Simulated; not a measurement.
# Ir3Zr, r2SCAN: a self-consistent calculation at fixed positions

Program: an electronic-structure code (development build), plane waves with its own PAW datasets. The cell is a known structure type with other elements put in, at an estimated volume. It was generated, and needn't be a real material.

## Input

Lengths are in Å, energies in eV and positions fractional. Keys for the starting density, mixing and convergence are left out.

```yaml
crystal:
  lattice:
    - [3.922749, 0.0, 0.0]
    - [0.0, 3.922749, 0.0]
    - [0.0, 0.0, 3.922749]
  atoms:
    - { symbol: Ir, position: [0.0, 0.5, 0.5] }
    - { symbol: Ir, position: [0.5, 0.0, 0.5] }
    - { symbol: Ir, position: [0.5, 0.5, 0.0] }
    - { symbol: Zr, position: [0.0, 0.0, 0.0] }
kpoints:
  mp_grid: { grid: [5, 5, 5], shift: [0.0, 0.0, 0.0] }
magnetization:
  spin_polarized: false
scf:
  occupations: { method: tetrahedron }
  lower_state_search: "off"
hamiltonian:
  pseudopotentials: { kind: paw }
  xc: r2scan
basis:
  ecutwfc: 500
```

## Result

- Free energy: -40044.3907 eV per cell, -10011.0977 eV per atom (its zero depends on the PAW datasets)
- Valence electrons: 63
- k-points at the start of the run: 10
- Spin: not polarised

Electrons near each atom are the smooth valence density's integral over a sphere (radii in Å: Ir 1.40, Zr 1.40). The spheres may overlap, only waves up to 11 Å⁻¹ are summed, and the values aren't ionic charges.

| Atom | Electrons |
|---|---|
| Ir 1 | 16.23 |
| Ir 2 | 16.23 |
| Ir 3 | 16.23 |
| Zr 4 | 10.41 |

Long-wave Fourier components of the smooth valence density, as its integral over the cell times exp(-iG·r), in electrons:

| h k l | d, Å | Re | Im |
|---|---|---|---|
| 0 0 1 | 3.923 | -4.58 | 0.00 |
| 0 1 0 | 3.923 | -4.58 | 0.00 |
| 1 0 0 | 3.923 | -4.58 | 0.00 |
| 0 1 1 | 2.774 | -3.83 | 0.00 |
| 0 1 -1 | 2.774 | -3.83 | 0.00 |
| 1 0 1 | 2.774 | -3.83 | 0.00 |
| 1 0 -1 | 2.774 | -3.83 | 0.00 |
| 1 1 0 | 2.774 | -3.83 | 0.00 |
| 1 -1 0 | 2.774 | -3.83 | 0.00 |
| 1 1 1 | 2.265 | 24.9 | 0.00 |
| 1 1 -1 | 2.265 | 24.9 | 0.00 |
| 1 -1 1 | 2.265 | 24.9 | 0.00 |
| 1 -1 -1 | 2.265 | 24.9 | 0.00 |
| 0 0 2 | 1.961 | 19.4 | 0.00 |

This state isn't known to be the ground state.
